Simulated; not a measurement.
# ZnZr, PBE: a self-consistent calculation at fixed positions

Program: an electronic-structure code (development build), plane waves with its own PAW datasets. The cell is a known structure type with other elements put in, at an estimated volume. It was generated, and needn't be a real material.

## Input

Lengths are in Å, energies in eV and positions fractional. Keys for the starting density, mixing and convergence are left out.

```yaml
crystal:
  lattice:
    - [3.17575, 0.0, 0.0]
    - [0.0, 3.17575, 0.0]
    - [0.0, 0.0, 3.17575]
  atoms:
    - { symbol: Zn, position: [0.0, 0.0, 0.0] }
    - { symbol: Zr, position: [0.5, 0.5, 0.5] }
kpoints:
  mp_grid: { grid: [6, 6, 6], shift: [0.5, 0.5, 0.5] }
magnetization:
  spin_polarized: false
scf:
  occupations: { method: gaussian, width: 0.0607 }
  lower_state_search: "off"
hamiltonian:
  pseudopotentials: { kind: paw }
  xc: pbe
basis:
  ecutwfc: 420
```

## Result

- Free energy: -7503.1227 eV per cell, -3751.5614 eV per atom (its zero depends on the PAW datasets)
- Energy extrapolated to zero smearing: -7503.1227 eV per cell
- Valence electrons: 24
- k-points at the start of the run: 10
- Spin: not polarised

Electrons near each atom are the smooth valence density's integral over a sphere (radii in Å: Zn 1.40, Zr 1.40). The spheres may overlap, only waves up to 11 Å⁻¹ are summed, and the values aren't ionic charges.

| Atom | Electrons |
|---|---|
| Zn 1 | 11.79 |
| Zr 2 | 10.25 |

Long-wave Fourier components of the smooth valence density, as its integral over the cell times exp(-iG·r), in electrons:

| h k l | d, Å | Re | Im |
|---|---|---|---|
| 0 0 1 | 3.176 | 2.40 | 0.00 |
| 0 1 0 | 3.176 | 2.40 | 0.00 |
| 1 0 0 | 3.176 | 2.40 | 0.00 |
| 0 1 1 | 2.246 | 10.8 | 0.00 |
| 0 1 -1 | 2.246 | 10.8 | 0.00 |
| 1 0 1 | 2.246 | 10.8 | 0.00 |
| 1 0 -1 | 2.246 | 10.8 | 0.00 |
| 1 1 0 | 2.246 | 10.8 | 0.00 |
| 1 -1 0 | 2.246 | 10.8 | 0.00 |
| 1 1 1 | 1.833 | 3.19 | 0.00 |
| 1 1 -1 | 1.833 | 3.19 | 0.00 |
| 1 -1 1 | 1.833 | 3.19 | 0.00 |
| 1 -1 -1 | 1.833 | 3.19 | 0.00 |
| 0 0 2 | 1.588 | 6.94 | 0.00 |

This state isn't known to be the ground state.
